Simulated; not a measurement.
# CuB8N9, r2SCAN +U: a self-consistent calculation at fixed positions

Program: an electronic-structure code (development build), plane waves with its own PAW datasets. The cell is a slab in vacuum. It was generated, and needn't be a real material.

## Input

Lengths are in Å, energies in eV and positions fractional. Keys for the starting density, mixing and convergence are left out.

```yaml
crystal:
  lattice:
    - [7.6078875, 0.0, 0.0]
    - [-3.80394375, 6.58862384, 0.0]
    - [0.0, 0.0, 12.0]
  atoms:
    - { symbol: Cu, position: [0.0, 0.0, 0.5], spin: 2.0 }
    - { symbol: B, position: [0.0, 0.333333333, 0.5] }
    - { symbol: B, position: [0.0, 0.666666667, 0.5] }
    - { symbol: B, position: [0.333333333, 0.0, 0.5] }
    - { symbol: B, position: [0.333333333, 0.333333333, 0.5] }
    - { symbol: B, position: [0.333333333, 0.666666667, 0.5] }
    - { symbol: B, position: [0.666666667, 0.0, 0.5] }
    - { symbol: B, position: [0.666666667, 0.333333333, 0.5] }
    - { symbol: B, position: [0.666666667, 0.666666667, 0.5] }
    - { symbol: "N", position: [0.110386507, 0.220773014, 0.5] }
    - { symbol: "N", position: [0.111111111, 0.555555556, 0.5] }
    - { symbol: "N", position: [0.110386507, 0.889613493, 0.5] }
    - { symbol: "N", position: [0.444444444, 0.222222222, 0.5] }
    - { symbol: "N", position: [0.444444444, 0.555555556, 0.5] }
    - { symbol: "N", position: [0.444444444, 0.888888889, 0.5] }
    - { symbol: "N", position: [0.777777778, 0.222222222, 0.5] }
    - { symbol: "N", position: [0.777777778, 0.555555556, 0.5] }
    - { symbol: "N", position: [0.779226986, 0.889613493, 0.5] }
kpoints:
  mp_grid: { grid: [3, 3, 1], shift: [0.0, 0.0, 0.0] }
magnetization:
  spin_polarized: true
scf:
  occupations: { method: fermi_dirac }
hamiltonian:
  pseudopotentials: { kind: paw }
  xc: r2scan
  hubbard:
    projectors: all-electron-ortho-atomic
    sites: [{ species: Cu, l: d, u_eff: 6.38 }]
basis:
  ecutwfc: 500
```

## Result

- Free energy: -11353.8999 eV per cell, -630.7722 eV per atom (its zero depends on the PAW datasets)
- Energy extrapolated to zero smearing: -11353.8980 eV per cell
- Valence electrons: 88
- k-points at the start of the run: 3
- Spin: collinear
- Total spin moment of the cell: about 2.0 μB

Electrons near each atom are the smooth valence density's integral over a sphere (radii in Å: Cu 1.40, B 1.15, N 1.02). The spheres may overlap, only waves up to 11 Å⁻¹ are summed, and the values aren't ionic charges. The spin moments are the program's own, from other spheres that don't overlap.

| Atom | Electrons | Spin moment, μB |
|---|---|---|
| Cu 1 | 23.07 | 0.62 |
| B 2 | 4.30 | 0.02 |
| B 3 | 4.30 | 0.02 |
| B 4 | 4.30 | 0.02 |
| B 5 | 4.30 | 0.02 |
| B 6 | 4.31 | 0.00 |
| B 7 | 4.30 | 0.02 |
| B 8 | 4.31 | 0.00 |
| B 9 | 4.30 | 0.02 |
| N 10 | 6.00 | 0.18 |
| N 11 | 5.49 | 0.03 |
| N 12 | 6.00 | 0.18 |
| N 13 | 5.50 | 0.00 |
| N 14 | 5.49 | 0.03 |
| N 15 | 5.49 | 0.03 |
| N 16 | 5.50 | 0.00 |
| N 17 | 5.50 | 0.00 |
| N 18 | 6.00 | 0.18 |

Eigenvalues of the Hubbard occupation matrices (spin up; spin down):

- Cu 1 3d: 0.97 0.98 0.98 0.98 0.98; 0.67 0.67 0.97 0.98 0.98

Long-wave Fourier components of the smooth valence density, as its integral over the cell times exp(-iG·r), in electrons:

| h k l | d, Å | Re | Im |
|---|---|---|---|
| 0 0 1 | 12.000 | -85.2 | 0.00 |
| 1 0 0 | 6.589 | 15.4 | 0.01 |
| 0 1 0 | 6.589 | 15.4 | -0.01 |
| 1 -1 0 | 6.589 | 15.4 | -0.01 |
| 0 0 2 | 6.000 | 77.6 | 0.00 |
| 1 0 1 | 5.775 | -15.2 | -0.01 |
| 1 0 -1 | 5.775 | -15.2 | -0.01 |
| 0 1 1 | 5.775 | -15.2 | 0.01 |
| 0 1 -1 | 5.775 | -15.2 | 0.01 |
| 1 -1 1 | 5.775 | -15.2 | 0.01 |
| 1 -1 -1 | 5.775 | -15.2 | 0.01 |
| 0 1 2 | 4.436 | 14.6 | -0.02 |
| 0 1 -2 | 4.436 | 14.6 | -0.02 |
| 1 0 2 | 4.436 | 14.6 | 0.02 |

This state isn't known to be the ground state.
